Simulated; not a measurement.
# Sm2Ba4Sb2O12, r2SCAN: a self-consistent calculation at fixed positions

Program: an electronic-structure code (development build), plane waves with its own PAW datasets. The cell is strained, with displaced atoms. It was generated, and needn't be a real material.

## Input

Lengths are in Å, energies in eV and positions fractional. Keys for the starting density, mixing and convergence are left out.

```yaml
crystal:
  lattice:
    - [-4.365115, -0.043938, 4.308266]
    - [4.343764, -0.00205, 4.286916]
    - [0.041888, 8.588538, -0.045988]
  atoms:
    - { symbol: Sm, position: [0.004189, 0.011495, 0.486335], spin: 5.0 }
    - { symbol: Sm, position: [0.517708, 0.493999, 0.998504], spin: 5.0 }
    - { symbol: Ba, position: [0.993926, 0.514096, 0.248536] }
    - { symbol: Ba, position: [0.496305, 0.995299, 0.755524] }
    - { symbol: Ba, position: [0.992595, 0.503227, 0.753274] }
    - { symbol: Ba, position: [0.495596, 0.008368, 0.244234] }
    - { symbol: Sb, position: [0.996566, 0.999424, 0.987541] }
    - { symbol: Sb, position: [0.511735, 0.490103, 0.499859] }
    - { symbol: O, position: [0.262993, 0.725322, 0.507465] }
    - { symbol: O, position: [0.763386, 0.240153, 0.003543] }
    - { symbol: O, position: [0.000651, 0.995388, 0.232559] }
    - { symbol: O, position: [0.503985, 0.496484, 0.739935] }
    - { symbol: O, position: [0.233706, 0.765091, 0.00555] }
    - { symbol: O, position: [0.729339, 0.273346, 0.503901] }
    - { symbol: O, position: [0.992077, 0.98834, 0.767688] }
    - { symbol: O, position: [0.511744, 0.485699, 0.263317] }
    - { symbol: O, position: [0.237234, 0.23746, 0.007618] }
    - { symbol: O, position: [0.729566, 0.745739, 0.4985] }
    - { symbol: O, position: [0.260989, 0.256392, 0.488692] }
    - { symbol: O, position: [0.773915, 0.766264, 0.009672] }
kpoints:
  mp_grid: { grid: [3, 3, 2], shift: [0.0, 0.5, 0.0] }
magnetization:
  spin_polarized: true
scf:
  occupations: { method: fermi_dirac }
hamiltonian:
  pseudopotentials: { kind: paw }
  xc: r2scan
basis:
  ecutwfc: 500
```

## Result

- Free energy: -60219.7069 eV per cell, -3010.9853 eV per atom (its zero depends on the PAW datasets)
- Energy extrapolated to zero smearing: -60219.7047 eV per cell
- Valence electrons: 174
- k-points at the start of the run: 10
- Spin: collinear
- Total spin moment of the cell: about 10.0 μB

Electrons near each atom are the smooth valence density's integral over a sphere (radii in Å: Sm 1.40, Ba 1.40, Sb 1.40, O 0.95). The spheres may overlap, only waves up to 11 Å⁻¹ are summed, and the values aren't ionic charges. The spin moments are the program's own, from other spheres that don't overlap.

| Atom | Electrons | Spin moment, μB |
|---|---|---|
| Sm 1 | 13.84 | 4.86 |
| Sm 2 | 13.87 | 4.85 |
| Ba 3 | 7.33 | 0.00 |
| Ba 4 | 7.31 | 0.00 |
| Ba 5 | 7.32 | 0.00 |
| Ba 6 | 7.33 | 0.00 |
| Sb 7 | 13.77 | 0.00 |
| Sb 8 | 13.68 | 0.00 |
| O 9 | 5.66 | -0.02 |
| O 10 | 5.73 | -0.02 |
| O 11 | 5.72 | -0.02 |
| O 12 | 5.72 | -0.01 |
| O 13 | 5.69 | -0.02 |
| O 14 | 5.78 | -0.01 |
| O 15 | 5.77 | -0.01 |
| O 16 | 5.72 | -0.01 |
| O 17 | 5.70 | -0.01 |
| O 18 | 5.70 | -0.01 |
| O 19 | 5.72 | -0.02 |
| O 20 | 5.76 | -0.01 |

Long-wave Fourier components of the smooth valence density, as its integral over the cell times exp(-iG·r), in electrons:

| h k l | d, Å | Re | Im |
|---|---|---|---|
| 0 0 1 | 8.588 | 1.30 | -1.14 |
| 1 0 0 | 6.132 | 0.14 | 3.23 |
| 0 1 0 | 6.102 | -0.17 | -1.58 |
| 1 0 -1 | 5.025 | 5.74 | 1.43 |
| 0 1 -1 | 4.976 | 6.29 | 1.66 |
| 0 1 1 | 4.973 | 4.05 | 0.77 |
| 1 0 1 | 4.957 | 4.95 | 0.62 |
| 1 -1 0 | 4.354 | 43.9 | -5.77 |
| 1 1 0 | 4.297 | 43.8 | -0.48 |
| 0 0 2 | 4.294 | 43.5 | 2.53 |
| 1 -1 -1 | 3.899 | 1.13 | -0.11 |
| 1 -1 1 | 3.869 | -1.69 | -2.21 |
| 1 1 -1 | 3.860 | -0.23 | 0.02 |
| 1 1 1 | 3.827 | 0.39 | 2.08 |

This state isn't known to be the ground state. An open f shell has many self-consistent states, and a run often ends in a higher one.
